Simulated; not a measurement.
# CaPb3, a composed functional: a self-consistent calculation at fixed positions

Program: an electronic-structure code (development build), plane waves with its own PAW datasets. The cell matches entry 5910096 of the Crystallography Open Database, at 0.975 times its volume per atom.

## Input

Lengths are in Å, energies in eV and positions fractional. Keys for the starting density, mixing and convergence are left out.

```yaml
crystal:
  lattice:
    - [4.850364, 0.0, 0.0]
    - [0.0, 4.850364, 0.0]
    - [0.0, 0.0, 4.850364]
  atoms:
    - { symbol: Ca, position: [0.0, 0.0, 0.0] }
    - { symbol: Pb, position: [0.0, 0.5, 0.5] }
    - { symbol: Pb, position: [0.5, 0.0, 0.5] }
    - { symbol: Pb, position: [0.5, 0.5, 0.0] }
kpoints:
  mp_grid: { grid: [2, 2, 2], shift: [0, 0, 0] }
magnetization:
  spin_polarized: false
scf:
  occupations: { method: gaussian, width: 0.2984 }
hamiltonian:
  pseudopotentials: { kind: paw }
  xc:
    exchange: hjs_pbesol
    correlation: pbesol
    exx: { coeff: 0.268, omega: 0.163 }
basis:
  ecutwfc: 420
```

## Result

The hybrid ran on the mesh above. Its free energy and density were then corrected to a 4×4×4 mesh, by adding the change that a PBEsol run showed between the two meshes.

- Free energy: -37204.4840 eV per cell, -9301.1210 eV per atom (its zero depends on the PAW datasets)
- Valence electrons: 52
- k-points at the start of the run: 4
- Spin: not polarised

Electrons near each atom are the smooth valence density's integral over a sphere (radii in Å: Ca 1.40, Pb 1.40). The spheres may overlap, only waves up to 11 Å⁻¹ are summed, and the values aren't ionic charges.

| Atom | Electrons |
|---|---|
| Ca 1 | 8.40 |
| Pb 2 | 12.03 |
| Pb 3 | 12.03 |
| Pb 4 | 12.03 |

Long-wave Fourier components of the smooth valence density, as its integral over the cell times exp(-iG·r), in electrons:

| h k l | d, Å | Re | Im |
|---|---|---|---|
| 0 0 1 | 4.850 | -3.15 | 0.00 |
| 0 1 0 | 4.850 | -3.15 | 0.00 |
| 1 0 0 | 4.850 | -3.15 | 0.00 |
| 0 1 1 | 3.430 | -2.39 | 0.00 |
| 0 1 -1 | 3.430 | -2.39 | 0.00 |
| 1 0 1 | 3.430 | -2.39 | 0.00 |
| 1 0 -1 | 3.430 | -2.39 | 0.00 |
| 1 1 0 | 3.430 | -2.39 | 0.00 |
| 1 -1 0 | 3.430 | -2.39 | 0.00 |
| 1 1 1 | 2.800 | 26.0 | 0.00 |
| 1 1 -1 | 2.800 | 26.0 | 0.00 |
| 1 -1 1 | 2.800 | 26.0 | 0.00 |
| 1 -1 -1 | 2.800 | 26.0 | 0.00 |
| 0 0 2 | 2.425 | 21.8 | 0.00 |

This state isn't known to be the ground state.
